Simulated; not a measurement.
# ThB6, PBE with spin-orbit coupling: a self-consistent calculation at fixed positions

Program: an electronic-structure code (development build), plane waves with its own PAW datasets. The cell is strained, with displaced atoms. It was generated, and needn't be a real material.

## Input

Lengths are in Å, energies in eV and positions fractional. Keys for the starting density, mixing and convergence are left out.

```yaml
crystal:
  lattice:
    - [4.085346, -0.005207, -0.064637]
    - [-0.005207, 4.069436, -0.039509]
    - [-0.064637, -0.039509, 4.129066]
  atoms:
    - { symbol: Th, position: [0.50822, 0.502828, 0.505262] }
    - { symbol: B, position: [0.29269, 0.006841, 0.001739] }
    - { symbol: B, position: [0.993942, 0.293399, 0.012937] }
    - { symbol: B, position: [0.716079, 0.002034, 0.003439] }
    - { symbol: B, position: [0.998533, 0.708619, 0.998933] }
    - { symbol: B, position: [0.011719, 0.99917, 0.296278] }
    - { symbol: B, position: [0.010694, 0.992953, 0.714449] }
kpoints:
  mp_grid: { grid: [5, 5, 4], shift: [0.5, 0.0, 0.0] }
magnetization:
  noncollinear: true
  spin_orbit: true
scf:
  occupations: { method: gaussian, width: 0.117 }
hamiltonian:
  pseudopotentials: { kind: paw_fr }
  xc: pbe
basis:
  ecutwfc: 420
```

## Result

- Free energy: -14245.1539 eV per cell, -2035.0220 eV per atom (its zero depends on the PAW datasets)
- Energy extrapolated to zero smearing: -14245.1467 eV per cell
- Valence electrons: 30
- k-points at the start of the run: 51
- Spin: spinor wavefunctions, with every site's spin moment under 0.01 μB

Electrons near each atom are the smooth valence density's integral over a sphere (radii in Å: Th 1.40, B 1.15). The spheres may overlap, only waves up to 11 Å⁻¹ are summed, and the values aren't ionic charges.

| Atom | Electrons |
|---|---|
| Th 1 | 8.53 |
| B 2 | 3.81 |
| B 3 | 3.83 |
| B 4 | 3.83 |
| B 5 | 3.84 |
| B 6 | 3.77 |
| B 7 | 3.80 |

Long-wave Fourier components of the smooth valence density, as its integral over the cell times exp(-iG·r), in electrons:

| h k l | d, Å | Re | Im |
|---|---|---|---|
| 0 0 1 | 4.127 | 0.80 | 0.03 |
| 1 0 0 | 4.084 | 0.87 | 0.17 |
| 0 1 0 | 4.069 | 0.78 | 0.11 |
| 1 0 -1 | 2.950 | 5.11 | 0.15 |
| 0 1 -1 | 2.926 | 5.15 | -0.04 |
| 1 -1 0 | 2.887 | 4.84 | -0.42 |
| 1 1 0 | 2.878 | 4.80 | -0.35 |
| 0 1 1 | 2.870 | 4.57 | -0.25 |
| 1 0 1 | 2.858 | 4.76 | -0.22 |
| 1 1 -1 | 2.401 | -3.56 | 0.08 |
| 1 -1 -1 | 2.375 | -3.67 | -0.02 |
| 1 -1 1 | 2.356 | -3.30 | 0.20 |
| 1 1 1 | 2.322 | -3.36 | 0.28 |
| 0 0 2 | 2.063 | 2.72 | -0.14 |

This state isn't known to be the ground state.
